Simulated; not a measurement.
# ScGa2, PBE: a self-consistent calculation at fixed positions

Program: an electronic-structure code (development build), plane waves with its own PAW datasets. The cell is a known structure type with other elements put in, then strained and with its atoms displaced. It was generated, and needn't be a real material.

## Input

Lengths are in Å, energies in eV and positions fractional. Keys for the starting density, mixing and convergence are left out.

```yaml
crystal:
  lattice:
    - [3.874421, 0.04176, -0.071141]
    - [-1.901045, 3.412903, 0.014737]
    - [-0.069693, -0.023567, 3.766556]
  atoms:
    - { symbol: Sc, position: [0.068094, 0.016815, 0.03978] }
    - { symbol: Ga, position: [0.34541, 0.713128, 0.54157] }
    - { symbol: Ga, position: [0.660271, 0.325742, 0.482338] }
kpoints:
  mp_grid: { grid: [5, 5, 5], shift: [0.0, 0.5, 0.0] }
magnetization:
  spin_polarized: false
scf:
  occupations: { method: fermi_dirac }
  lower_state_search: "off"
hamiltonian:
  pseudopotentials: { kind: paw }
  xc: pbe
basis:
  ecutwfc: 420
```

## Result

- Free energy: -9702.4178 eV per cell, -3234.1393 eV per atom (its zero depends on the PAW datasets)
- Energy extrapolated to zero smearing: -9702.3860 eV per cell
- Valence electrons: 37
- k-points at the start of the run: 63
- Spin: not polarised

Electrons near each atom are the smooth valence density's integral over a sphere (radii in Å: Sc 1.40, Ga 1.40). The spheres may overlap, only waves up to 11 Å⁻¹ are summed, and the values aren't ionic charges.

| Atom | Electrons |
|---|---|
| Sc 1 | 9.67 |
| Ga 2 | 12.68 |
| Ga 3 | 12.69 |

Long-wave Fourier components of the smooth valence density, as its integral over the cell times exp(-iG·r), in electrons:

| h k l | d, Å | Re | Im |
|---|---|---|---|
| 0 0 1 | 3.764 | -12.6 | -0.38 |
| 0 1 0 | 3.433 | 0.27 | 0.09 |
| 1 0 0 | 3.403 | -4.38 | -2.74 |
| 1 -1 0 | 3.343 | -4.89 | -3.41 |
| 1 0 -1 | 2.574 | 11.8 | -0.60 |
| 0 1 -1 | 2.552 | 13.8 | 0.39 |
| 1 -1 -1 | 2.532 | 17.2 | 1.77 |
| 0 1 1 | 2.522 | 7.65 | -2.40 |
| 1 0 1 | 2.478 | 15.3 | -4.30 |
| 1 -1 1 | 2.468 | 11.4 | -2.61 |
| 1 1 0 | 1.989 | 16.7 | -3.92 |
| 1 -2 0 | 1.952 | 16.5 | 2.05 |
| 2 -1 0 | 1.936 | 16.2 | -1.48 |
| 0 0 2 | 1.882 | 15.4 | -3.61 |

This state isn't known to be the ground state.
